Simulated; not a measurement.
# Zn2F2Yb, r2SCAN: a self-consistent calculation at fixed positions

Program: an electronic-structure code (development build), plane waves with its own PAW datasets. The cell is a known structure type with other elements put in, at an estimated volume. It was generated, and needn't be a real material.

## Input

Lengths are in Å, energies in eV and positions fractional. Keys for the starting density, mixing and convergence are left out.

```yaml
crystal:
  lattice:
    - [1.90263, 3.29545, 0.0]
    - [-1.90263, 3.29545, 0.0]
    - [0.0, 0.0, 6.360018]
  atoms:
    - { symbol: Zn, position: [0.3333, 0.3334, 0.634] }
    - { symbol: Zn, position: [0.6667, 0.6666, 0.366] }
    - { symbol: F, position: [0.3333, 0.3334, 0.2589] }
    - { symbol: F, position: [0.6667, 0.6666, 0.7411] }
    - { symbol: Yb, position: [0.0, 0.0, 0.0] }
kpoints:
  mp_grid: { grid: [6, 6, 3], shift: [0.0, 0.0, 0.0] }
magnetization:
  spin_polarized: false
scf:
  occupations: { method: tetrahedron }
  lower_state_search: standard
hamiltonian:
  pseudopotentials: { kind: paw }
  xc: r2scan
basis:
  ecutwfc: 500
```

## Result

- Free energy: -22076.6704 eV per cell, -4415.3341 eV per atom (its zero depends on the PAW datasets)
- Valence electrons: 62
- k-points at the start of the run: 34
- Spin: not polarised

Electrons near each atom are the smooth valence density's integral over a sphere (radii in Å: Zn 1.40, F 0.96, Yb 1.40). The spheres may overlap, only waves up to 11 Å⁻¹ are summed, and the values aren't ionic charges.

| Atom | Electrons |
|---|---|
| Zn 1 | 11.13 |
| Zn 2 | 11.13 |
| F 3 | 6.71 |
| F 4 | 6.71 |
| Yb 5 | 22.01 |

Long-wave Fourier components of the smooth valence density, as its integral over the cell times exp(-iG·r), in electrons:

| h k l | d, Å | Re | Im |
|---|---|---|---|
| 0 0 1 | 6.360 | 6.33 | 0.00 |
| 0 1 0 | 3.296 | 2.71 | 0.00 |
| 1 0 0 | 3.296 | 2.72 | 0.00 |
| 1 1 0 | 3.296 | 2.72 | 0.00 |
| 0 0 2 | 3.180 | 3.77 | 0.00 |
| 0 1 1 | 2.926 | 23.6 | 0.00 |
| 0 1 -1 | 2.926 | 20.5 | 0.00 |
| 1 0 1 | 2.926 | 23.6 | 0.00 |
| 1 0 -1 | 2.926 | 20.5 | 0.00 |
| 1 1 1 | 2.926 | 20.5 | 0.00 |
| 1 1 -1 | 2.926 | 23.6 | 0.00 |
| 0 1 2 | 2.288 | 7.76 | 0.00 |
| 0 1 -2 | 2.288 | 30.4 | 0.00 |
| 1 0 2 | 2.288 | 7.75 | 0.00 |

This state isn't known to be the ground state.
